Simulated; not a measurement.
# Rb2KF6V, PBE: a self-consistent calculation at fixed positions

Program: an electronic-structure code (development build), plane waves with its own PAW datasets. The cell matches entry 1534153 of the Crystallography Open Database, at 1.026 times its volume per atom.

## Input

Lengths are in Å, energies in eV and positions fractional. Keys for the starting density, mixing and convergence are left out.

```yaml
crystal:
  lattice:
    - [0.0, 4.466224, 4.466224]
    - [4.466224, 0.0, 4.466224]
    - [4.466224, 4.466224, 0.0]
  atoms:
    - { symbol: Rb, position: [0.25, 0.25, 0.25] }
    - { symbol: Rb, position: [0.75, 0.75, 0.75] }
    - { symbol: K, position: [0.5, 0.5, 0.5] }
    - { symbol: F, position: [0.78, 0.22, 0.22] }
    - { symbol: F, position: [0.22, 0.78, 0.22] }
    - { symbol: F, position: [0.22, 0.78, 0.78] }
    - { symbol: F, position: [0.78, 0.22, 0.78] }
    - { symbol: F, position: [0.22, 0.22, 0.78] }
    - { symbol: F, position: [0.78, 0.78, 0.22] }
    - { symbol: V, position: [0.0, 0.0, 0.0] }
kpoints:
  mp_grid: { grid: [4, 4, 4], shift: [0.0, 0.0, 0.0] }
magnetization:
  spin_polarized: false
scf:
  occupations: { method: fermi_dirac }
  lower_state_search: "off"
hamiltonian:
  pseudopotentials: { kind: paw }
  xc: pbe
basis:
  ecutwfc: 420
```

## Result

- Free energy: -15846.4369 eV per cell, -1584.6437 eV per atom (its zero depends on the PAW datasets)
- Energy extrapolated to zero smearing: -15846.2480 eV per cell
- Valence electrons: 82
- k-points at the start of the run: 8
- Spin: not polarised

Electrons near each atom are the smooth valence density's integral over a sphere (radii in Å: Rb 1.40, K 1.40, F 0.96, V 1.40). The spheres may overlap, only waves up to 11 Å⁻¹ are summed, and the values aren't ionic charges.

| Atom | Electrons |
|---|---|
| Rb 1 | 7.45 |
| Rb 2 | 7.45 |
| K 3 | 7.94 |
| F 4 | 6.71 |
| F 5 | 6.71 |
| F 6 | 6.71 |
| F 7 | 6.71 |
| F 8 | 6.71 |
| F 9 | 6.71 |
| V 10 | 12.80 |

Long-wave Fourier components of the smooth valence density, as its integral over the cell times exp(-iG·r), in electrons:

| h k l | d, Å | Re | Im |
|---|---|---|---|
| 0 0 1 | 5.157 | 11.0 | 0.00 |
| 0 1 0 | 5.157 | 11.0 | 0.00 |
| 1 0 0 | 5.157 | 11.0 | 0.00 |
| 1 1 1 | 5.157 | 11.0 | 0.00 |
| 0 1 1 | 4.466 | 18.4 | 0.00 |
| 1 0 1 | 4.466 | 18.4 | 0.00 |
| 1 1 0 | 4.466 | 18.4 | 0.00 |
| 1 2 1 | 3.158 | 12.9 | 0.00 |
| 2 1 1 | 3.158 | 12.9 | 0.00 |
| 0 1 -1 | 3.158 | 12.9 | 0.00 |
| 1 0 -1 | 3.158 | 12.9 | 0.00 |
| 1 1 2 | 3.158 | 12.9 | 0.00 |
| 1 -1 0 | 3.158 | 12.9 | 0.00 |
| 0 1 2 | 2.693 | 1.35 | 0.00 |

This state isn't known to be the ground state.
